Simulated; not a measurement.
# CaCN2, r2SCAN: a self-consistent calculation at fixed positions

Program: an electronic-structure code (development build), plane waves with its own PAW datasets. The cell is strained, with displaced atoms. It was generated, and needn't be a real material.

## Input

Lengths are in Å, energies in eV and positions fractional. Keys for the starting density, mixing and convergence are left out.

```yaml
crystal:
  lattice:
    - [0.00035, -2.04495, 3.195573]
    - [1.303119, -1.493289, -3.156134]
    - [4.004263, 1.441435, 3.124077]
  atoms:
    - { symbol: Ca, position: [0.986877, 0.019561, 0.020844] }
    - { symbol: C, position: [0.512961, 0.494377, 0.499348] }
    - { symbol: "N", position: [0.578039, 0.411338, 0.249617] }
    - { symbol: "N", position: [0.421912, 0.605136, 0.746246] }
kpoints:
  mp_grid: { grid: [6, 6, 4], shift: [0.0, 0.5, 0.0] }
magnetization:
  spin_polarized: false
scf:
  occupations: { method: gaussian, width: 0.0304 }
  lower_state_search: "off"
hamiltonian:
  pseudopotentials: { kind: paw }
  xc: r2scan
basis:
  ecutwfc: 500
```

## Result

- Free energy: -2846.8900 eV per cell, -711.7225 eV per atom (its zero depends on the PAW datasets)
- Energy extrapolated to zero smearing: -2846.8900 eV per cell
- Valence electrons: 24
- k-points at the start of the run: 72
- Spin: not polarised

Electrons near each atom are the smooth valence density's integral over a sphere (radii in Å: Ca 1.40, C 1.06, N 1.02). The spheres may overlap, only waves up to 11 Å⁻¹ are summed, and the values aren't ionic charges.

| Atom | Electrons |
|---|---|
| Ca 1 | 8.47 |
| C 2 | 5.42 |
| N 3 | 5.44 |
| N 4 | 5.41 |

Long-wave Fourier components of the smooth valence density, as the integral over the cell of the density times exp(-iG·r), in electrons:

| h k l | d, Å | Re | Im |
|---|---|---|---|
| 0 0 1 | 4.832 | 4.44 | -0.99 |
| 1 0 0 | 3.210 | -2.94 | 0.68 |
| 1 -1 1 | 3.168 | -2.98 | 0.25 |
| 0 1 0 | 3.161 | -2.45 | -0.49 |
| 1 0 1 | 2.996 | 11.1 | -0.37 |
| 1 -1 0 | 2.978 | 10.7 | 1.05 |
| 0 1 -1 | 2.944 | 11.6 | -0.17 |
| 1 0 -1 | 2.438 | 3.51 | 0.88 |
| 0 1 1 | 2.423 | 2.88 | -0.98 |
| 0 0 2 | 2.416 | 0.34 | -1.36 |
| 1 -1 2 | 2.410 | 3.72 | -0.59 |
| 1 0 2 | 2.175 | 6.94 | -0.54 |
| 1 -1 -1 | 2.174 | 6.84 | 1.66 |
| 0 1 -2 | 2.150 | 6.53 | 0.25 |

This state isn't known to be the ground state.
